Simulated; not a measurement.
# Hg2I4, PBE: a self-consistent calculation at fixed positions

Program: an electronic-structure code (development build), plane waves with its own PAW datasets. The cell is strained, with displaced atoms. It was generated, and needn't be a real material.

## Input

Lengths are in Å, energies in eV and positions fractional. Keys for the starting density, mixing and convergence are left out.

```yaml
crystal:
  lattice:
    - [4.465824, 0.022828, -0.04466]
    - [0.022828, 4.38509, 0.090461]
    - [-0.126109, 0.255441, 11.653345]
  atoms:
    - { symbol: Hg, position: [0.248632, 0.769797, 0.24312] }
    - { symbol: Hg, position: [0.77062, 0.261562, 0.750098] }
    - { symbol: I, position: [0.238255, 0.271553, 0.387516] }
    - { symbol: I, position: [0.279117, 0.244062, 0.88186] }
    - { symbol: I, position: [0.755792, 0.798229, 0.600725] }
    - { symbol: I, position: [0.737937, 0.785498, 0.098365] }
kpoints:
  mp_grid: { grid: [4, 4, 2], shift: [0.0, 0.0, 0.0] }
magnetization:
  spin_polarized: false
scf:
  occupations: { method: fermi_dirac }
  lower_state_search: "off"
hamiltonian:
  pseudopotentials: { kind: paw }
  xc: pbe
basis:
  ecutwfc: 420
```

## Result

- Free energy: -57679.9316 eV per cell, -9613.3219 eV per atom (its zero depends on the PAW datasets)
- Energy extrapolated to zero smearing: -57679.9312 eV per cell
- Valence electrons: 108
- k-points at the start of the run: 20
- Spin: not polarised

Electrons near each atom are the smooth valence density's integral over a sphere (radii in Å: Hg 1.40, I 1.40). The spheres may overlap, only waves up to 11 Å⁻¹ are summed, and the values aren't ionic charges.

| Atom | Electrons |
|---|---|
| Hg 1 | 18.59 |
| Hg 2 | 18.62 |
| I 3 | 15.10 |
| I 4 | 15.12 |
| I 5 | 15.10 |
| I 6 | 15.09 |

Long-wave Fourier components of the smooth valence density, as the integral over the cell of the density times exp(-iG·r), in electrons:

| h k l | d, Å | Re | Im |
|---|---|---|---|
| 0 0 1 | 11.644 | 0.59 | 0.65 |
| 0 0 2 | 5.822 | -22.0 | -0.27 |
| 1 0 0 | 4.465 | 0.23 | 0.09 |
| 0 1 0 | 4.382 | 6.28 | -0.85 |
| 1 0 -1 | 4.199 | 26.9 | -0.65 |
| 0 1 1 | 4.160 | 31.7 | 0.23 |
| 1 0 1 | 4.140 | -33.8 | 0.37 |
| 0 1 -1 | 4.045 | -29.4 | 2.10 |
| 0 0 3 | 3.881 | -2.47 | -1.03 |
| 1 0 -2 | 3.580 | -45.6 | 5.39 |
| 0 1 2 | 3.575 | 46.1 | -2.64 |
| 1 0 2 | 3.507 | 40.7 | 3.65 |
| 0 1 -2 | 3.431 | -43.0 | 11.0 |
| 1 1 0 | 3.145 | -15.6 | 3.12 |

This state isn't known to be the ground state.
